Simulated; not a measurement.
# Pr3S6Rb3, a composed functional +U: a self-consistent calculation at fixed positions

Program: an electronic-structure code (development build), plane waves with its own PAW datasets. The cell is a slab in vacuum. It was generated, and needn't be a real material.

## Input

Lengths are in Å, energies in eV and positions fractional. Keys for the starting density, mixing and convergence are left out.

```yaml
crystal:
  lattice:
    - [4.133747, 0.0, 0.0]
    - [-0.009856, -7.83801, 0.0]
    - [0.0, 0.0, 25.93692009]
  atoms:
    - { symbol: Pr, position: [0.390378, 0.469997, 0.34492998] }
    - { symbol: Pr, position: [0.894442, 0.343315, 0.46120209] }
    - { symbol: Pr, position: [0.411088, 0.192739, 0.5938158] }
    - { symbol: S, position: [0.949792, 0.588009, 0.39539137] }
    - { symbol: S, position: [0.390281, 0.471989, 0.52066058] }
    - { symbol: S, position: [0.911549, 0.34041, 0.65366154] }
    - { symbol: S, position: [0.358401, 0.192503, 0.40444291] }
    - { symbol: S, position: [0.867451, 0.054801, 0.53730864] }
    - { symbol: S, position: [0.398864, 0.943031, 0.67228183] }
    - { symbol: Rb, position: [0.893504, 0.957495, 0.32771817] }
    - { symbol: Rb, position: [0.426621, 0.857243, 0.46869587] }
    - { symbol: Rb, position: [0.889701, 0.711268, 0.60653784] }
kpoints:
  mp_grid: { grid: [4, 3, 1], shift: [0.0, 0.0, 0.0] }
magnetization:
  spin_polarized: false
scf:
  occupations: { method: fermi_dirac }
hamiltonian:
  pseudopotentials: { kind: paw }
  xc: { exchange: r2scan, correlation: pbe }
  hubbard:
    projectors: all-electron-ortho-atomic
    sites: [{ species: Pr, l: f, u_eff: 4.3 }]
efield:
  axis: 3
  dipole_correction: true
basis:
  ecutwfc: 500
```

## Result

- Free energy: -36120.8772 eV per cell, -3010.0731 eV per atom (its zero depends on the PAW datasets)
- Energy extrapolated to zero smearing: -36120.7117 eV per cell
- Valence electrons: 102
- k-points at the start of the run: 7
- Spin: not polarised

Electrons near each atom are the smooth valence density's integral over a sphere (radii in Å: Pr 1.40, S 1.32, Rb 1.40). The spheres may overlap, only waves up to 11 Å⁻¹ are summed, and the values aren't ionic charges.

| Atom | Electrons |
|---|---|
| Pr 1 | 10.48 |
| Pr 2 | 10.43 |
| Pr 3 | 10.36 |
| S 4 | 5.63 |
| S 5 | 5.42 |
| S 6 | 5.18 |
| S 7 | 5.49 |
| S 8 | 5.48 |
| S 9 | 5.04 |
| Rb 10 | 7.47 |
| Rb 11 | 7.52 |
| Rb 12 | 7.49 |

Eigenvalues of the Hubbard occupation matrices (for one spin):

- Pr 1 4f: 0.00 0.00 0.01 0.01 0.02 0.05 1.00
- Pr 2 4f: 0.00 0.01 0.01 0.02 0.02 0.03 0.99
- Pr 3 4f: 0.00 0.01 0.01 0.02 0.02 0.03 0.99

Long-wave Fourier components of the smooth valence density, as its integral over the cell times exp(-iG·r), in electrons:

| h k l | d, Å | Re | Im |
|---|---|---|---|
| 0 0 1 | 25.937 | -77.5 | -5.18 |
| 0 0 2 | 12.969 | 25.0 | 4.40 |
| 0 0 3 | 8.646 | 14.2 | 0.62 |
| 0 1 0 | 7.838 | -3.67 | -14.0 |
| 0 1 1 | 7.503 | 5.31 | 20.7 |
| 0 1 -1 | 7.503 | 2.09 | 3.95 |
| 0 1 2 | 6.708 | -4.37 | -19.2 |
| 0 1 -2 | 6.708 | -0.93 | 3.42 |
| 0 0 4 | 6.484 | -19.5 | -3.21 |
| 0 1 3 | 5.807 | -0.38 | 10.4 |
| 0 1 -3 | 5.807 | -1.06 | -5.78 |
| 0 0 5 | 5.187 | 3.34 | -0.48 |
| 0 1 4 | 4.996 | 5.38 | -0.16 |
| 0 1 -4 | 4.996 | 3.31 | 4.51 |

This state isn't known to be the ground state.
